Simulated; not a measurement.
# Ti2Pr2Ge2, a composed functional: a self-consistent calculation at fixed positions

Program: an electronic-structure code (development build), plane waves with its own PAW datasets. The cell is disordered. It was generated, and needn't be a real material.

## Input

Lengths are in Å, energies in eV and positions fractional. Keys for the starting density, mixing and convergence are left out.

```yaml
crystal:
  lattice:
    - [4.692902, -0.330248, -0.70954]
    - [0.607237, 4.923472, -0.201481]
    - [0.061336, 0.078618, 5.752772]
  atoms:
    - { symbol: Ti, position: [0.608946, 0.080369, 0.327905] }
    - { symbol: Ti, position: [0.88087, 0.535784, 0.219225] }
    - { symbol: Pr, position: [0.165669, 0.133314, 0.65698] }
    - { symbol: Pr, position: [0.709459, 0.657775, 0.701504] }
    - { symbol: Ge, position: [0.71122, 0.16618, 0.918673] }
    - { symbol: Ge, position: [0.343634, 0.483603, 0.036343] }
kpoints:
  mp_grid: { grid: [4, 4, 3], shift: [0.0, 0.5, 0.0] }
magnetization:
  spin_polarized: false
scf:
  occupations: { method: fermi_dirac }
  lower_state_search: standard
hamiltonian:
  pseudopotentials: { kind: paw }
  xc: { exchange: r2scan, correlation: pbe }
basis:
  ecutwfc: 500
```

## Result

- Free energy: -27504.7503 eV per cell, -4584.1251 eV per atom (its zero depends on the PAW datasets)
- Energy extrapolated to zero smearing: -27504.4745 eV per cell
- Valence electrons: 78
- k-points at the start of the run: 24
- Spin: not polarised

Electrons near each atom are the smooth valence density's integral over a sphere (radii in Å: Ti 1.40, Pr 1.40, Ge 1.40). The spheres may overlap, only waves up to 11 Å⁻¹ are summed, and the values aren't ionic charges.

| Atom | Electrons |
|---|---|
| Ti 1 | 10.81 |
| Ti 2 | 10.89 |
| Pr 3 | 10.60 |
| Pr 4 | 10.63 |
| Ge 5 | 13.46 |
| Ge 6 | 13.21 |

Long-wave Fourier components of the smooth valence density, as its integral over the cell times exp(-iG·r), in electrons:

| h k l | d, Å | Re | Im |
|---|---|---|---|
| 0 0 1 | 5.696 | 11.6 | 2.07 |
| 0 1 0 | 4.956 | -5.81 | -13.3 |
| 1 0 0 | 4.704 | -7.54 | 15.3 |
| 1 0 -1 | 3.902 | -7.32 | -0.79 |
| 0 1 -1 | 3.772 | -13.7 | -12.9 |
| 0 1 1 | 3.706 | -10.9 | 1.08 |
| 1 1 0 | 3.509 | -4.12 | 8.65 |
| 1 0 1 | 3.403 | -3.62 | 1.09 |
| 1 -1 0 | 3.322 | -3.19 | 2.57 |
| 1 1 -1 | 3.155 | 3.07 | 9.17 |
| 1 -1 -1 | 2.983 | -2.27 | -4.70 |
| 0 0 2 | 2.848 | -3.13 | -0.56 |
| 1 1 1 | 2.844 | 20.7 | 19.6 |
| 1 -1 1 | 2.768 | -5.36 | 20.9 |

This state isn't known to be the ground state.
